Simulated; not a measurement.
# Bi2O4ClGd, r2SCAN: a self-consistent calculation at fixed positions

Program: an electronic-structure code (development build), plane waves with its own PAW datasets. The cell is a slab in vacuum. It was generated, and needn't be a real material.

## Input

Lengths are in Å, energies in eV and positions fractional. Keys for the starting density, mixing and convergence are left out.

```yaml
crystal:
  lattice:
    - [10.052281, 0.0, 0.0]
    - [0.000117, 4.005256, 0.0]
    - [0.0, 0.0, 20.24424747]
  atoms:
    - { symbol: Bi, position: [0.31353, 0.501845, 0.44200624], spin: 0.0 }
    - { symbol: Bi, position: [0.826237, 0.50023, 0.53908586], spin: 0.0 }
    - { symbol: O, position: [0.198675, 0.025205, 0.45770652], spin: 0.0 }
    - { symbol: O, position: [0.302338, 0.53316, 0.55679792], spin: 0.0 }
    - { symbol: O, position: [0.919618, 0.97448, 0.50743489], spin: 0.0 }
    - { symbol: O, position: [0.855923, 0.480573, 0.41987236], spin: 0.0 }
    - { symbol: Cl, position: [0.585367, 0.920573, 0.49636364], spin: 0.0 }
    - { symbol: Gd, position: [0.147794, 0.02289, 0.58012764], spin: 7.0 }
kpoints:
  mp_grid: { grid: [2, 5, 1], shift: [0.0, 0.5, 0.0] }
magnetization:
  spin_polarized: true
scf:
  occupations: { method: cold, width: 0.0176 }
hamiltonian:
  pseudopotentials: { kind: paw }
  xc: r2scan
efield:
  axis: 3
  dipole_correction: true
  amplitude: 0.278
basis:
  ecutwfc: 500
```

## Result

- Free energy: -37521.5243 eV per cell, -4690.1905 eV per atom (its zero depends on the PAW datasets)
- Energy extrapolated to zero smearing: -37521.5243 eV per cell
- Valence electrons: 79
- k-points at the start of the run: 6
- Spin: collinear
- Total spin moment of the cell: about 9.0 μB

Electrons near each atom are the smooth valence density's integral over a sphere (radii in Å: Bi 1.40, O 0.95, Cl 1.28, Gd 1.40). The spheres may overlap, only waves up to 11 Å⁻¹ are summed, and the values aren't ionic charges. The spin moments are the program's own, from other spheres that don't overlap.

| Atom | Electrons | Spin moment, μB |
|---|---|---|
| Bi 1 | 12.48 | 0.00 |
| Bi 2 | 12.56 | 0.00 |
| O 3 | 5.54 | -0.01 |
| O 4 | 5.51 | -0.01 |
| O 5 | 5.52 | 0.04 |
| O 6 | 5.23 | 1.10 |
| Cl 7 | 6.12 | 0.02 |
| Gd 8 | 15.41 | 7.03 |

Long-wave Fourier components of the smooth valence density, as its integral over the cell times exp(-iG·r), in electrons:

| h k l | d, Å | Re | Im |
|---|---|---|---|
| 0 0 1 | 20.244 | -73.1 | 4.44 |
| 0 0 2 | 10.122 | 57.1 | -7.49 |
| 1 0 0 | 10.052 | 14.1 | -13.8 |
| 1 0 1 | 9.003 | -10.8 | 17.2 |
| 1 0 -1 | 9.003 | -14.2 | 6.28 |
| 1 0 2 | 7.133 | 6.21 | -15.5 |
| 1 0 -2 | 7.133 | 10.2 | 3.38 |
| 0 0 3 | 6.748 | -35.5 | 8.43 |
| 1 0 3 | 5.603 | -2.74 | 9.64 |
| 1 0 -3 | 5.603 | -2.95 | -12.6 |
| 0 0 4 | 5.061 | 13.7 | -7.40 |
| 2 0 0 | 5.026 | -22.6 | 9.01 |
| 2 0 1 | 4.878 | 27.7 | -9.24 |
| 2 0 -1 | 4.878 | 13.5 | -8.79 |

This state isn't known to be the ground state.
